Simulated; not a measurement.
# KLuS2, PBE: a self-consistent calculation at fixed positions

Program: an electronic-structure code (development build), plane waves with its own PAW datasets. The cell is a known structure type with other elements put in, at an estimated volume. It was generated, and needn't be a real material.

## Input

Lengths are in Å, energies in eV and positions fractional. Keys for the starting density, mixing and convergence are left out.

```yaml
crystal:
  lattice:
    - [4.030956, 0.0, 0.0]
    - [-2.015478, 3.490911, 0.0]
    - [0.0, -2.32727, 7.397463]
  atoms:
    - { symbol: K, position: [0.0, 0.0, 0.0] }
    - { symbol: Lu, position: [0.5, 0.0, 0.5] }
    - { symbol: S, position: [0.23346, 0.46692, 0.70038] }
    - { symbol: S, position: [0.76654, 0.53308, 0.29962] }
kpoints:
  mp_grid: { grid: [5, 5, 3], shift: [0.0, 0.5, 0.0] }
magnetization:
  spin_polarized: false
scf:
  occupations: { method: fermi_dirac }
  lower_state_search: "off"
hamiltonian:
  pseudopotentials: { kind: paw }
  xc: pbe
basis:
  ecutwfc: 420
```

## Result

- Free energy: -18081.7424 eV per cell, -4520.4356 eV per atom (its zero depends on the PAW datasets)
- Energy extrapolated to zero smearing: -18081.7424 eV per cell
- Valence electrons: 46
- k-points at the start of the run: 24
- Spin: not polarised

Electrons near each atom are the smooth valence density's integral over a sphere (radii in Å: K 1.40, Lu 1.40, S 1.32). The spheres may overlap, only waves up to 11 Å⁻¹ are summed, and the values aren't ionic charges.

| Atom | Electrons |
|---|---|
| K 1 | 7.86 |
| Lu 2 | 22.75 |
| S 3 | 5.37 |
| S 4 | 5.37 |

Long-wave Fourier components of the smooth valence density, as its integral over the cell times exp(-iG·r), in electrons:

| h k l | d, Å | Re | Im |
|---|---|---|---|
| 0 0 1 | 7.397 | -18.4 | 0.00 |
| 0 0 2 | 3.699 | 19.0 | 0.00 |
| 1 0 0 | 3.449 | -12.0 | 0.00 |
| 1 -1 0 | 3.449 | -12.0 | 0.00 |
| 0 1 -1 | 3.449 | -12.0 | 0.00 |
| 1 0 -1 | 3.330 | 17.4 | 0.00 |
| 1 -1 1 | 3.330 | 17.4 | 0.00 |
| 0 1 0 | 3.330 | 17.4 | 0.00 |
| 0 1 -2 | 2.955 | 26.8 | 0.00 |
| 1 0 1 | 2.955 | 26.8 | 0.00 |
| 1 -1 -1 | 2.955 | 26.8 | 0.00 |
| 1 0 -2 | 2.744 | -9.38 | 0.00 |
| 1 -1 2 | 2.744 | -9.38 | 0.00 |
| 0 1 1 | 2.744 | -9.38 | 0.00 |

This state isn't known to be the ground state.
